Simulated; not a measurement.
# Cr4Te4, r2SCAN: a self-consistent calculation at fixed positions

Program: an electronic-structure code (development build), plane waves with its own PAW datasets. The cell is strained, with displaced atoms. It was generated, and needn't be a real material.

## Input

Lengths are in Å, energies in eV and positions fractional. Keys for the starting density, mixing and convergence are left out.

```yaml
crystal:
  lattice:
    - [6.16091, 3.560514, 0.009506]
    - [-2.045577, 3.546555, -0.020541]
    - [4.126683, -0.016492, 6.360046]
  atoms:
    - { symbol: Cr, position: [0.000647, 0.001955, 0.992674] }
    - { symbol: Cr, position: [0.509579, 0.484246, 0.998169] }
    - { symbol: Cr, position: [0.251996, 0.735061, 0.499811] }
    - { symbol: Cr, position: [0.749664, 0.264434, 0.498857] }
    - { symbol: Te, position: [0.039633, 0.611622, 0.245161] }
    - { symbol: Te, position: [0.541221, 0.132034, 0.246357] }
    - { symbol: Te, position: [0.459018, 0.86639, 0.749486] }
    - { symbol: Te, position: [0.969346, 0.370468, 0.749564] }
kpoints:
  mp_grid: { grid: [3, 5, 3], shift: [0.5, 0.5, 0.0] }
magnetization:
  spin_polarized: false
scf:
  occupations: { method: cold, width: 0.2331 }
  lower_state_search: "off"
hamiltonian:
  pseudopotentials: { kind: paw }
  xc: r2scan
basis:
  ecutwfc: 500
```

## Result

- Free energy: -41503.5896 eV per cell, -5187.9487 eV per atom (its zero depends on the PAW datasets)
- Energy extrapolated to zero smearing: -41503.5587 eV per cell
- Valence electrons: 120
- k-points at the start of the run: 23
- Spin: not polarised

Electrons near each atom are the smooth valence density's integral over a sphere (radii in Å: Cr 1.40, Te 1.40). The spheres may overlap, only waves up to 11 Å⁻¹ are summed, and the values aren't ionic charges.

| Atom | Electrons |
|---|---|
| Cr 1 | 13.05 |
| Cr 2 | 13.01 |
| Cr 3 | 13.02 |
| Cr 4 | 12.99 |
| Te 5 | 14.16 |
| Te 6 | 14.18 |
| Te 7 | 14.17 |
| Te 8 | 14.18 |

Long-wave Fourier components of the smooth valence density, as the integral over the cell of the density times exp(-iG·r), in electrons:

| h k l | d, Å | Re | Im |
|---|---|---|---|
| 0 0 1 | 6.345 | 0.65 | 0.63 |
| 1 0 1 | 6.214 | 1.38 | 1.29 |
| 1 0 0 | 6.199 | 0.08 | -0.04 |
| 0 1 -1 | 3.908 | 3.28 | -2.38 |
| 0 1 0 | 3.885 | -3.18 | -2.06 |
| 1 0 2 | 3.640 | -0.53 | 1.74 |
| 1 0 -1 | 3.632 | -0.59 | 0.07 |
| 2 0 1 | 3.558 | 22.0 | -0.63 |
| 1 1 0 | 3.550 | 19.4 | -0.23 |
| 1 -1 1 | 3.547 | 18.0 | -0.34 |
| 0 0 2 | 3.172 | -0.67 | 0.11 |
| 1 -1 2 | 3.110 | 32.2 | -0.88 |
| 1 1 -1 | 3.108 | -33.3 | -0.23 |
| 2 0 2 | 3.107 | -34.7 | -0.09 |

This state isn't known to be the ground state. Spin polarisation was switched off, and a magnetic state may lie much lower.
